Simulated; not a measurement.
# As2Mn2Rb2, r2SCAN: a self-consistent calculation at fixed positions

Program: an electronic-structure code (development build), plane waves with its own PAW datasets. The cell is strained, with displaced atoms. It was generated, and needn't be a real material.

## Input

Lengths are in Å, energies in eV and positions fractional. Keys for the starting density, mixing and convergence are left out.

```yaml
crystal:
  lattice:
    - [4.338339, -0.006547, 0.012622]
    - [-0.006547, 4.398513, -0.005491]
    - [0.023132, -0.010064, 8.104706]
  atoms:
    - { symbol: As, position: [0.022338, 0.493913, 0.179646], spin: 0.0 }
    - { symbol: As, position: [0.516661, 0.005855, 0.812041], spin: 0.0 }
    - { symbol: Mn, position: [0.988048, 0.996285, 0.989458], spin: 4.5 }
    - { symbol: Mn, position: [0.52211, 0.453994, 0.006899], spin: -4.5 }
    - { symbol: Rb, position: [0.012593, 0.494937, 0.648611], spin: 0.0 }
    - { symbol: Rb, position: [0.479982, 0.9993, 0.354703], spin: 0.0 }
kpoints:
  mp_grid: { grid: [4, 4, 3], shift: [0.5, 0.5, 0.5] }
magnetization:
  spin_polarized: true
  magnetic_field: 53.0
scf:
  occupations: { method: fermi_dirac }
hamiltonian:
  pseudopotentials: { kind: paw }
  xc: r2scan
basis:
  ecutwfc: 500
```

## Result

- Free energy: -24096.8320 eV per cell, -4016.1387 eV per atom (its zero depends on the PAW datasets)
- Energy extrapolated to zero smearing: -24096.8319 eV per cell
- Valence electrons: 78
- k-points at the start of the run: 24
- Spin: collinear
- Total spin moment of the cell: about 0.0 μB

Electrons near each atom are the smooth valence density's integral over a sphere (radii in Å: As 1.40, Mn 1.40, Rb 1.40). The spheres may overlap, only waves up to 11 Å⁻¹ are summed, and the values aren't ionic charges. The spin moments are the program's own, from other spheres that don't overlap.

| Atom | Electrons | Spin moment, μB |
|---|---|---|
| As 1 | 14.22 | 0.00 |
| As 2 | 14.24 | 0.00 |
| Mn 3 | 14.05 | 4.07 |
| Mn 4 | 14.08 | -4.07 |
| Rb 5 | 7.51 | 0.00 |
| Rb 6 | 7.51 | 0.00 |

Long-wave Fourier components of the smooth valence density, as the integral over the cell of the density times exp(-iG·r), in electrons:

| h k l | d, Å | Re | Im |
|---|---|---|---|
| 0 0 1 | 8.105 | 30.2 | 0.72 |
| 0 1 0 | 4.399 | 0.51 | -4.35 |
| 1 0 0 | 4.338 | 0.05 | 0.99 |
| 0 0 2 | 4.052 | 4.39 | -0.24 |
| 0 1 -1 | 3.870 | -0.17 | -17.5 |
| 0 1 1 | 3.862 | -0.19 | 10.8 |
| 1 0 1 | 3.834 | -2.12 | -8.50 |
| 1 0 -1 | 3.816 | 3.46 | 14.4 |
| 1 -1 0 | 3.093 | -9.12 | -1.31 |
| 1 1 0 | 3.084 | -8.32 | 4.78 |
| 0 1 -2 | 2.984 | 0.22 | -27.2 |
| 0 1 2 | 2.977 | -0.69 | 22.8 |
| 1 0 2 | 2.970 | -0.97 | -17.7 |
| 1 0 -2 | 2.953 | 2.27 | 22.7 |

This state isn't known to be the ground state.
